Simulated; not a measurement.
# ZnAgRhPt3, PBE: a self-consistent calculation at fixed positions

Program: an electronic-structure code (development build), plane waves with its own PAW datasets. The cell is a stack of two films. It was generated, and needn't be a real material.

## Input

Lengths are in Å, energies in eV and positions fractional. Keys for the starting density, mixing and convergence are left out.

```yaml
crystal:
  lattice:
    - [3.551422, -0.007187, 0.024171]
    - [-0.007187, 3.436784, -0.016945]
    - [0.05499, -0.038551, 7.978068]
  atoms:
    - { symbol: Zn, position: [0.971452, 0.557996, 0.077845] }
    - { symbol: Ag, position: [0.472504, 0.069525, 0.231069] }
    - { symbol: Rh, position: [0.502975, 0.237633, 0.817093] }
    - { symbol: Pt, position: [0.006753, 0.24463, 0.514044] }
    - { symbol: Pt, position: [0.994879, 0.738353, 0.818259] }
    - { symbol: Pt, position: [0.493729, 0.744252, 0.512868] }
kpoints:
  mp_grid: { grid: [5, 5, 3], shift: [0.5, 0.0, 0.5] }
magnetization:
  spin_polarized: false
scf:
  occupations: { method: fermi_dirac }
  lower_state_search: "off"
hamiltonian:
  pseudopotentials: { kind: paw }
  xc: pbe
basis:
  ecutwfc: 420
```

## Result

- Free energy: -54878.0174 eV per cell, -9146.3362 eV per atom (its zero depends on the PAW datasets)
- Energy extrapolated to zero smearing: -54877.9102 eV per cell
- Valence electrons: 102
- k-points at the start of the run: 38
- Spin: not polarised

Electrons near each atom are the smooth valence density's integral over a sphere (radii in Å: Zn 1.40, Ag 1.40, Rh 1.40, Pt 1.40). The spheres may overlap, only waves up to 11 Å⁻¹ are summed, and the values aren't ionic charges.

| Atom | Electrons |
|---|---|
| Zn 1 | 11.56 |
| Ag 2 | 18.11 |
| Rh 3 | 16.48 |
| Pt 4 | 17.30 |
| Pt 5 | 17.41 |
| Pt 6 | 17.37 |

Long-wave Fourier components of the smooth valence density, as its integral over the cell times exp(-iG·r), in electrons:

| h k l | d, Å | Re | Im |
|---|---|---|---|
| 0 0 1 | 7.977 | -7.72 | 9.41 |
| 0 0 2 | 3.989 | -0.03 | 3.88 |
| 1 0 0 | 3.551 | -4.50 | -1.17 |
| 0 1 0 | 3.437 | 4.06 | -2.29 |
| 1 0 1 | 3.261 | 4.27 | 11.6 |
| 1 0 -1 | 3.228 | 8.22 | -6.88 |
| 0 1 -1 | 3.167 | -1.59 | 10.2 |
| 0 1 1 | 3.145 | -9.76 | -5.67 |
| 1 0 2 | 2.671 | 15.6 | -2.12 |
| 0 0 3 | 2.659 | -39.8 | 2.24 |
| 1 0 -2 | 2.635 | 15.1 | 5.28 |
| 0 1 -2 | 2.616 | -14.9 | 2.80 |
| 0 1 2 | 2.591 | -13.0 | 9.89 |
| 1 -1 0 | 2.474 | -15.7 | -10.0 |

This state isn't known to be the ground state.
